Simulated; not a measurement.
# HfF5, HSE06: a self-consistent calculation at fixed positions

Program: an electronic-structure code (development build), plane waves with its own PAW datasets. The system is an isolated atom, molecule or cluster in a periodic box.

## Input

Lengths are in Å, energies in eV and positions fractional. Keys for the starting density, mixing and convergence are left out.

```yaml
crystal:
  lattice:
    - [15.011047, 0.0, 0.0]
    - [0.0, 15.714292, 0.0]
    - [0.0, 0.0, 15.06183]
  atoms:
    - { symbol: Hf, position: [0.528927979, 0.500242219, 0.51357705] }
    - { symbol: F, position: [0.371104105, 0.507543135, 0.542900811] }
    - { symbol: F, position: [0.628895895, 0.532440523, 0.630147129] }
    - { symbol: F, position: [0.577854602, 0.459571216, 0.369852871] }
    - { symbol: F, position: [0.526991186, 0.645503513, 0.470189467] }
    - { symbol: F, position: [0.528286125, 0.354496487, 0.559586577] }
kpoints:
  mp_grid: { grid: [1, 1, 1], shift: [0, 0, 0] }
magnetization:
  spin_polarized: false
scf:
  occupations: { method: fermi_dirac, width: 0.0131 }
hamiltonian:
  pseudopotentials: { kind: paw }
  xc: hse06
total_charge: 1
basis:
  ecutwfc: 420
```

## Result

- Free energy: -19744.6253 eV per cell, -3290.7709 eV per atom (its zero depends on the PAW datasets)
- Valence electrons: 60
- k-points at the start of the run: 1
- Spin: not polarised

Electrons near each atom are the smooth valence density's integral over a sphere (radii in Å: Hf 1.40, F 0.96). The spheres may overlap, only waves up to 11 Å⁻¹ are summed, and the values aren't ionic charges.

| Atom | Electrons |
|---|---|
| Hf 1 | 22.99 |
| F 2 | 6.44 |
| F 3 | 6.46 |
| F 4 | 6.46 |
| F 5 | 6.44 |
| F 6 | 6.44 |

Long-wave Fourier components of the smooth valence density, as its integral over the cell times exp(-iG·r), in electrons:

| h k l | d, Å | Re | Im |
|---|---|---|---|
| 0 1 0 | 15.714 | -53.4 | 0.03 |
| 0 0 1 | 15.062 | -53.8 | 5.17 |
| 1 0 0 | 15.011 | -53.4 | 10.1 |
| 0 1 1 | 10.874 | 48.3 | -5.09 |
| 0 1 -1 | 10.874 | 47.0 | 4.27 |
| 1 1 0 | 10.854 | 47.2 | -8.51 |
| 1 -1 0 | 10.854 | 47.0 | -9.11 |
| 1 0 1 | 10.632 | 47.8 | -10.9 |
| 1 0 -1 | 10.632 | 48.9 | -3.88 |
| 1 1 1 | 8.806 | -43.2 | 8.72 |
| 1 1 -1 | 8.806 | -41.9 | 4.11 |
| 1 -1 1 | 8.806 | -40.9 | 9.91 |
| 1 -1 -1 | 8.806 | -43.9 | 2.31 |
| 0 2 0 | 7.857 | 38.5 | -0.11 |

This state isn't known to be the ground state.
